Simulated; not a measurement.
# Ca2Mo2O8, PBE: a self-consistent calculation at fixed positions

Program: an electronic-structure code (development build), plane waves with its own PAW datasets. The cell is a slab in vacuum. It was generated, and needn't be a real material.

## Input

Lengths are in Å, energies in eV and positions fractional. Keys for the starting density, mixing and convergence are left out.

```yaml
crystal:
  lattice:
    - [7.643496, 0.0, 0.0]
    - [0.134264, -6.581105, 0.0]
    - [0.0, 0.0, 12.491212]
  atoms:
    - { symbol: Ca, position: [0.944461, 0.703469, 0.035127] }
    - { symbol: Ca, position: [0.202973, 0.209945, 0.037817] }
    - { symbol: Mo, position: [0.451011, 0.718038, 0.028356] }
    - { symbol: Mo, position: [0.692155, 0.206887, 0.04002] }
    - { symbol: O, position: [0.139978, 0.328515, 0.219736] }
    - { symbol: O, position: [0.151, 0.908001, 0.147063] }
    - { symbol: O, position: [0.248976, 0.558624, 0.021965] }
    - { symbol: O, position: [0.743906, 0.971789, 0.094284] }
    - { symbol: O, position: [0.503252, 0.298547, 0.102728] }
    - { symbol: O, position: [0.506997, 0.725056, 0.178912] }
    - { symbol: O, position: [0.883735, 0.370257, 0.054999] }
    - { symbol: O, position: [0.892866, 0.650257, 0.234989] }
kpoints:
  mp_grid: { grid: [3, 3, 1], shift: [0.0, 0.0, 0.0] }
magnetization:
  spin_polarized: false
scf:
  occupations: { method: fermi_dirac }
  lower_state_search: "off"
hamiltonian:
  pseudopotentials: { kind: paw }
  xc: pbe
basis:
  ecutwfc: 420
```

## Result

- Free energy: -18071.3450 eV per cell, -1505.9454 eV per atom (its zero depends on the PAW datasets)
- Energy extrapolated to zero smearing: -18071.0855 eV per cell
- Valence electrons: 96
- k-points at the start of the run: 5
- Spin: not polarised

Electrons near each atom are the smooth valence density's integral over a sphere (radii in Å: Ca 1.40, Mo 1.40, O 0.95). The spheres may overlap, only waves up to 11 Å⁻¹ are summed, and the values aren't ionic charges.

| Atom | Electrons |
|---|---|
| Ca 1 | 8.43 |
| Ca 2 | 8.41 |
| Mo 3 | 12.57 |
| Mo 4 | 13.85 |
| O 5 | 5.17 |
| O 6 | 5.28 |
| O 7 | 5.61 |
| O 8 | 5.69 |
| O 9 | 5.67 |
| O 10 | 5.36 |
| O 11 | 5.65 |
| O 12 | 5.14 |

Long-wave Fourier components of the smooth valence density, as its integral over the cell times exp(-iG·r), in electrons:

| h k l | d, Å | Re | Im |
|---|---|---|---|
| 0 0 1 | 12.491 | 73.0 | -42.0 |
| 1 0 0 | 7.642 | -1.31 | 1.01 |
| 0 1 0 | 6.581 | -7.05 | 1.90 |
| 1 0 1 | 6.519 | -5.17 | -1.18 |
| 1 0 -1 | 6.519 | -5.50 | 4.64 |
| 0 0 2 | 6.246 | 33.6 | -46.0 |
| 0 1 1 | 5.822 | -1.02 | 1.25 |
| 0 1 -1 | 5.822 | -6.07 | -3.80 |
| 1 1 0 | 5.038 | 0.41 | 2.30 |
| 1 -1 0 | 4.937 | -5.57 | 7.54 |
| 1 0 2 | 4.836 | -5.46 | 5.79 |
| 1 0 -2 | 4.836 | -9.97 | -0.16 |
| 1 1 1 | 4.672 | 5.78 | 8.41 |
| 1 1 -1 | 4.672 | 7.54 | -0.61 |

This state isn't known to be the ground state.
